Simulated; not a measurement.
# Pr4Au2P4O2, PBE: a self-consistent calculation at fixed positions

Program: an electronic-structure code (development build), plane waves with its own PAW datasets. The cell is strained, with displaced atoms. It was generated, and needn't be a real material.

## Input

Lengths are in Å, energies in eV and positions fractional. Keys for the starting density, mixing and convergence are left out.

```yaml
crystal:
  lattice:
    - [0.062253, 4.149138, 0.069921]
    - [7.456077, -1.963867, 0.065513]
    - [-1.084077, 1.935392, -7.722486]
  atoms:
    - { symbol: Pr, position: [0.117935, 0.950085, 0.691895] }
    - { symbol: Pr, position: [0.894029, 0.03957, 0.291777] }
    - { symbol: Pr, position: [0.145327, 0.60808, 0.288756] }
    - { symbol: Pr, position: [0.849222, 0.402776, 0.734906] }
    - { symbol: Au, position: [0.397707, 0.692051, 0.869011] }
    - { symbol: Au, position: [0.531373, 0.317628, 0.117824] }
    - { symbol: P, position: [0.135421, 0.238034, 0.977386] }
    - { symbol: P, position: [0.862358, 0.746134, 0.028802] }
    - { symbol: P, position: [0.568817, 0.629236, 0.563103] }
    - { symbol: P, position: [0.46173, 0.352751, 0.44157] }
    - { symbol: O, position: [0.262285, 0.896418, 0.369243] }
    - { symbol: O, position: [0.779762, 0.0862, 0.622492] }
kpoints:
  mp_grid: { grid: [5, 3, 3], shift: [0.0, 0.5, 0.0] }
magnetization:
  spin_polarized: false
scf:
  occupations: { method: fermi_dirac }
  lower_state_search: "off"
hamiltonian:
  pseudopotentials: { kind: paw }
  xc: pbe
basis:
  ecutwfc: 420
```

## Result

- Free energy: -58206.3456 eV per cell, -4850.5288 eV per atom (its zero depends on the PAW datasets)
- Energy extrapolated to zero smearing: -58205.4967 eV per cell
- Valence electrons: 122
- k-points at the start of the run: 23
- Spin: not polarised

Electrons near each atom are the smooth valence density's integral over a sphere (radii in Å: Pr 1.40, Au 1.40, P 1.39, O 0.95). The spheres may overlap, only waves up to 11 Å⁻¹ are summed, and the values aren't ionic charges.

| Atom | Electrons |
|---|---|
| Pr 1 | 10.47 |
| Pr 2 | 10.41 |
| Pr 3 | 10.53 |
| Pr 4 | 10.44 |
| Au 5 | 18.11 |
| Au 6 | 18.21 |
| P 7 | 5.01 |
| P 8 | 4.69 |
| P 9 | 4.87 |
| P 10 | 4.73 |
| O 11 | 5.68 |
| O 12 | 5.65 |

Long-wave Fourier components of the smooth valence density, as its integral over the cell times exp(-iG·r), in electrons:

| h k l | d, Å | Re | Im |
|---|---|---|---|
| 0 0 1 | 7.739 | 6.72 | 0.71 |
| 0 1 0 | 7.395 | -5.62 | 1.91 |
| 0 1 -1 | 5.815 | -2.65 | -1.18 |
| 0 1 1 | 4.975 | -24.3 | -2.65 |
| 1 0 0 | 3.960 | -5.15 | -5.55 |
| 0 0 2 | 3.869 | -16.9 | 0.54 |
| 1 -1 1 | 3.853 | -7.50 | -5.15 |
| 1 -1 0 | 3.833 | -2.99 | -1.41 |
| 1 0 1 | 3.821 | -16.6 | -1.51 |
| 0 2 0 | 3.697 | -5.36 | 1.46 |
| 0 1 -2 | 3.670 | 23.9 | -0.86 |
| 0 2 -1 | 3.557 | -25.5 | 1.37 |
| 1 0 -1 | 3.289 | -12.4 | -3.82 |
| 0 1 2 | 3.229 | -27.4 | -4.12 |

This state isn't known to be the ground state.
